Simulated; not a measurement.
# S8Sc4Hg2, PBE: a self-consistent calculation at fixed positions

Program: an electronic-structure code (development build), plane waves with its own PAW datasets. The cell is a slab in vacuum. It was generated, and needn't be a real material.

## Input

Lengths are in Å, energies in eV and positions fractional. Keys for the starting density, mixing and convergence are left out.

```yaml
crystal:
  lattice:
    - [7.727512, 0.0, 0.0]
    - [4.113854, 6.509394, 0.0]
    - [0.0, 0.0, 23.86337688]
  atoms:
    - { symbol: S, position: [0.434231, 0.453455, 0.41783006] }
    - { symbol: S, position: [0.93368, 0.940869, 0.41925645] }
    - { symbol: S, position: [0.443084, 0.937022, 0.4171327] }
    - { symbol: S, position: [0.603209, 0.131273, 0.55053601] }
    - { symbol: S, position: [0.596365, 0.625054, 0.54705774] }
    - { symbol: S, position: [0.08219, 0.131238, 0.54863152] }
    - { symbol: S, position: [0.923493, 0.454965, 0.41543103] }
    - { symbol: S, position: [0.098646, 0.632452, 0.55048181] }
    - { symbol: Sc, position: [0.756878, 0.79338, 0.48447386] }
    - { symbol: Sc, position: [0.913043, 0.979977, 0.61745571] }
    - { symbol: Sc, position: [0.767771, 0.283627, 0.48440016] }
    - { symbol: Sc, position: [0.259525, 0.79662, 0.48314796] }
    - { symbol: Hg, position: [0.252199, 0.307718, 0.5801613] }
    - { symbol: Hg, position: [0.270676, 0.273872, 0.38254429] }
kpoints:
  mp_grid: { grid: [3, 3, 1], shift: [0.0, 0.0, 0.0] }
magnetization:
  spin_polarized: false
scf:
  occupations: { method: fermi_dirac }
hamiltonian:
  pseudopotentials: { kind: paw }
  xc: pbe
basis:
  ecutwfc: 420
efield:
  axis: 3
  dipole_correction: true
  amplitude: -0.247
```

## Result

- Free energy: -43398.2513 eV per cell, -3099.8751 eV per atom (its zero depends on the PAW datasets)
- Energy extrapolated to zero smearing: -43398.1281 eV per cell
- Valence electrons: 132
- k-points at the start of the run: 5
- Spin: not polarised

Electrons near each atom are the smooth valence density's integral over a sphere (radii in Å: S 1.32, Sc 1.40, Hg 1.40). The spheres may overlap, only waves up to 11 Å⁻¹ are summed, and the values aren't ionic charges.

| Atom | Electrons |
|---|---|
| S 1 | 5.22 |
| S 2 | 5.20 |
| S 3 | 5.31 |
| S 4 | 5.39 |
| S 5 | 5.27 |
| S 6 | 5.36 |
| S 7 | 5.23 |
| S 8 | 5.46 |
| Sc 9 | 9.37 |
| Sc 10 | 9.32 |
| Sc 11 | 9.41 |
| Sc 12 | 9.39 |
| Hg 13 | 18.77 |
| Hg 14 | 18.65 |

Long-wave Fourier components of the smooth valence density, as its integral over the cell times exp(-iG·r), in electrons:

| h k l | d, Å | Re | Im |
|---|---|---|---|
| 0 0 1 | 23.863 | -116 | -4.35 |
| 0 0 2 | 11.932 | 74.3 | 5.28 |
| 0 0 3 | 7.955 | -25.8 | -1.47 |
| 1 1 0 | 6.756 | -16.5 | 13.9 |
| 1 0 0 | 6.532 | 6.21 | -20.0 |
| 0 1 0 | 6.509 | 2.94 | -23.2 |
| 1 1 1 | 6.501 | 7.50 | -2.64 |
| 1 1 -1 | 6.501 | 16.2 | -17.9 |
| 1 0 1 | 6.301 | -10.1 | 21.3 |
| 1 0 -1 | 6.301 | 0.62 | 7.78 |
| 0 1 1 | 6.280 | -5.15 | 21.6 |
| 0 1 -1 | 6.280 | 0.99 | 12.2 |
| 0 0 4 | 5.966 | -11.4 | -5.10 |
| 1 1 2 | 5.879 | 7.09 | -7.26 |

This state isn't known to be the ground state.
